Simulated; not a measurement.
# Pd2LaV3, r2SCAN +U: a self-consistent calculation at fixed positions

Program: an electronic-structure code (development build), plane waves with its own PAW datasets. The cell is a known structure type with other elements put in, then strained and with its atoms displaced. It was generated, and needn't be a real material.

## Input

Lengths are in Å, energies in eV and positions fractional. Keys for the starting density, mixing and convergence are left out.

```yaml
crystal:
  lattice:
    - [2.696268, 4.754957, 0.007448]
    - [-2.772651, 4.799057, -0.018366]
    - [0.020027, -0.004891, 4.265015]
  atoms:
    - { symbol: Pd, position: [0.309418, 0.385912, 0.014785], spin: 1.0 }
    - { symbol: Pd, position: [0.615496, 0.688192, 0.016147], spin: -1.0 }
    - { symbol: La, position: [0.031684, 0.019406, 0.034237] }
    - { symbol: V, position: [0.485236, 0.494044, 0.492065], spin: 2.0 }
    - { symbol: V, position: [0.506484, 0.03065, 0.562126], spin: -2.0 }
    - { symbol: V, position: [0.971391, 0.492237, 0.477186], spin: 2.0 }
kpoints:
  mp_grid: { grid: [4, 4, 4], shift: [0.0, 0.0, 0.0] }
magnetization:
  spin_polarized: true
scf:
  occupations: { method: fermi_dirac }
hamiltonian:
  pseudopotentials: { kind: paw }
  xc: r2scan
  hubbard:
    projectors: all-electron-ortho-atomic
    sites: [{ species: V, l: d, u_eff: 4.65 }]
basis:
  ecutwfc: 500
```

## Result

- Free energy: -28979.2828 eV per cell, -4829.8805 eV per atom (its zero depends on the PAW datasets)
- Energy extrapolated to zero smearing: -28979.2329 eV per cell
- Valence electrons: 86
- k-points at the start of the run: 36
- Spin: collinear
- Total spin moment of the cell: about 3.1 μB

Electrons near each atom are the smooth valence density's integral over a sphere (radii in Å: Pd 1.40, La 1.40, V 1.40). The spheres may overlap, only waves up to 11 Å⁻¹ are summed, and the values aren't ionic charges. The spin moments are the program's own, from other spheres that don't overlap.

| Atom | Electrons | Spin moment, μB |
|---|---|---|
| Pd 1 | 17.64 | 0.03 |
| Pd 2 | 17.60 | 0.05 |
| La 3 | 8.27 | 0.01 |
| V 4 | 12.24 | 2.45 |
| V 5 | 12.21 | -2.76 |
| V 6 | 12.20 | 2.77 |

Long-wave Fourier components of the smooth valence density, as its integral over the cell times exp(-iG·r), in electrons:

| h k l | d, Å | Re | Im |
|---|---|---|---|
| 0 1 0 | 4.779 | -20.9 | 0.20 |
| 1 1 0 | 4.777 | -13.6 | -0.83 |
| 1 0 0 | 4.713 | -20.6 | -4.05 |
| 0 0 1 | 4.265 | 5.14 | -2.24 |
| 0 1 -1 | 3.197 | -1.03 | -0.28 |
| 1 1 -1 | 3.185 | 5.11 | 0.14 |
| 1 1 1 | 3.178 | 2.30 | -4.94 |
| 1 0 1 | 3.174 | -1.51 | -8.87 |
| 0 1 1 | 3.167 | 0.64 | 10.4 |
| 1 0 -1 | 3.151 | -0.81 | -1.49 |
| 1 2 0 | 2.771 | 16.2 | -2.16 |
| 1 -1 0 | 2.734 | 14.9 | 7.71 |
| 2 1 0 | 2.733 | 15.8 | -3.61 |
| 0 2 0 | 2.389 | 17.1 | 0.70 |

This state isn't known to be the ground state.
